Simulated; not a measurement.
# O2Bi2F2Ca2, PBE: a self-consistent calculation at fixed positions

Program: an electronic-structure code (development build), plane waves with its own PAW datasets. The cell is strained, with displaced atoms. It was generated, and needn't be a real material.

## Input

Lengths are in Å, energies in eV and positions fractional. Keys for the starting density, mixing and convergence are left out.

```yaml
crystal:
  lattice:
    - [2.723605, 2.643757, 0.034965]
    - [2.760547, -2.680699, -0.063462]
    - [0.072251, -0.249556, -14.021781]
  atoms:
    - { symbol: O, position: [0.237565, 0.250209, 0.006129] }
    - { symbol: O, position: [0.79246, 0.703773, 0.020775] }
    - { symbol: Bi, position: [0.24135, 0.730962, 0.897816] }
    - { symbol: Bi, position: [0.762047, 0.286821, 0.103147] }
    - { symbol: F, position: [0.201807, 0.213045, 0.49314] }
    - { symbol: F, position: [0.677324, 0.831538, 0.511488] }
    - { symbol: Ca, position: [0.244487, 0.783425, 0.595968] }
    - { symbol: Ca, position: [0.778568, 0.235819, 0.402646] }
kpoints:
  mp_grid: { grid: [5, 5, 2], shift: [0.5, 0.5, 0.5] }
magnetization:
  spin_polarized: false
scf:
  occupations: { method: fermi_dirac }
  lower_state_search: "off"
hamiltonian:
  pseudopotentials: { kind: paw }
  xc: pbe
basis:
  ecutwfc: 420
```

## Result

- Free energy: -31179.5798 eV per cell, -3897.4475 eV per atom (its zero depends on the PAW datasets)
- Energy extrapolated to zero smearing: -31179.5325 eV per cell
- Valence electrons: 76
- k-points at the start of the run: 25
- Spin: not polarised

Electrons near each atom are the smooth valence density's integral over a sphere (radii in Å: O 0.95, Bi 1.40, F 0.96, Ca 1.40). The spheres may overlap, only waves up to 11 Å⁻¹ are summed, and the values aren't ionic charges.

| Atom | Electrons |
|---|---|
| O 1 | 5.57 |
| O 2 | 5.68 |
| Bi 3 | 12.56 |
| Bi 4 | 12.87 |
| F 5 | 6.77 |
| F 6 | 6.76 |
| Ca 7 | 8.57 |
| Ca 8 | 8.57 |

Long-wave Fourier components of the smooth valence density, as its integral over the cell times exp(-iG·r), in electrons:

| h k l | d, Å | Re | Im |
|---|---|---|---|
| 0 0 1 | 14.014 | 5.36 | -0.93 |
| 0 0 2 | 7.007 | 37.6 | -2.20 |
| 0 0 3 | 4.671 | -6.48 | -2.01 |
| 0 1 0 | 3.845 | 1.60 | -0.73 |
| 1 0 0 | 3.794 | 3.52 | -0.56 |
| 0 1 1 | 3.739 | -28.7 | 2.02 |
| 1 0 -1 | 3.679 | -15.9 | 1.40 |
| 0 1 -1 | 3.677 | 8.55 | -0.73 |
| 1 0 1 | 3.644 | 20.5 | -0.84 |
| 0 0 4 | 3.504 | -4.18 | -3.90 |
| 0 1 2 | 3.419 | -0.70 | -0.43 |
| 1 0 -2 | 3.363 | -5.98 | -1.73 |
| 0 1 -2 | 3.325 | 5.98 | -0.92 |
| 1 0 2 | 3.310 | 8.88 | -0.11 |

This state isn't known to be the ground state.
